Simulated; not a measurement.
# Si2Ni2Pr, PBE: a self-consistent calculation at fixed positions

Program: an electronic-structure code (development build), plane waves with its own PAW datasets. The cell is strained, with displaced atoms. It was generated, and needn't be a real material.

## Input

Lengths are in Å, energies in eV and positions fractional. Keys for the starting density, mixing and convergence are left out.

```yaml
crystal:
  lattice:
    - [0.019395, 4.089639, 0.04152]
    - [3.999102, 0.019395, 0.021534]
    - [1.983638, 2.005138, -4.752812]
  atoms:
    - { symbol: Si, position: [0.387194, 0.356294, 0.265167] }
    - { symbol: Si, position: [0.662919, 0.624914, 0.724443] }
    - { symbol: Ni, position: [0.203808, 0.714807, 0.51179] }
    - { symbol: Ni, position: [0.726518, 0.246644, 0.528271] }
    - { symbol: Pr, position: [0.997018, 0.000514, 0.005675] }
kpoints:
  mp_grid: { grid: [5, 5, 4], shift: [0.0, 0.5, 0.0] }
magnetization:
  spin_polarized: true
scf:
  occupations: { method: methfessel_paxton, width: 0.077 }
hamiltonian:
  pseudopotentials: { kind: paw }
  xc: pbe
basis:
  ecutwfc: 420
```

## Result

- Free energy: -19888.9419 eV per cell, -3977.7884 eV per atom (its zero depends on the PAW datasets)
- Energy extrapolated to zero smearing: -19888.9425 eV per cell
- Valence electrons: 57
- k-points at the start of the run: 51
- Spin: collinear
- Total spin moment of the cell: about 2.0 μB

Electrons near each atom are the smooth valence density's integral over a sphere (radii in Å: Si 1.40, Ni 1.38, Pr 1.40). The spheres may overlap, only waves up to 11 Å⁻¹ are summed, and the values aren't ionic charges. The spin moments are the program's own, from other spheres that don't overlap.

| Atom | Electrons | Spin moment, μB |
|---|---|---|
| Si 1 | 3.61 | -0.01 |
| Si 2 | 4.05 | -0.01 |
| Ni 3 | 18.07 | -0.01 |
| Ni 4 | 18.06 | -0.01 |
| Pr 5 | 10.48 | 1.90 |

Long-wave Fourier components of the smooth valence density, as its integral over the cell times exp(-iG·r), in electrons:

| h k l | d, Å | Re | Im |
|---|---|---|---|
| 0 0 1 | 4.783 | -23.3 | 3.68 |
| 1 0 0 | 3.788 | 7.19 | 1.00 |
| 1 0 1 | 3.732 | 1.25 | -0.16 |
| 0 1 0 | 3.703 | 1.96 | -0.53 |
| 0 1 1 | 3.676 | 9.46 | -0.53 |
| 1 1 1 | 2.873 | -18.3 | -5.82 |
| 1 -1 0 | 2.845 | -19.5 | -2.95 |
| 1 0 -1 | 2.540 | 4.75 | -0.15 |
| 0 1 -1 | 2.506 | 6.21 | 0.45 |
| 1 0 2 | 2.490 | 9.22 | -0.46 |
| 1 1 0 | 2.487 | 26.7 | 8.17 |
| 0 1 2 | 2.480 | -0.03 | 0.47 |
| 1 -1 -1 | 2.453 | 27.4 | 5.69 |
| 1 1 2 | 2.439 | 27.0 | 1.88 |

This state isn't known to be the ground state. An open f shell has many self-consistent states, and a run often ends in a higher one.
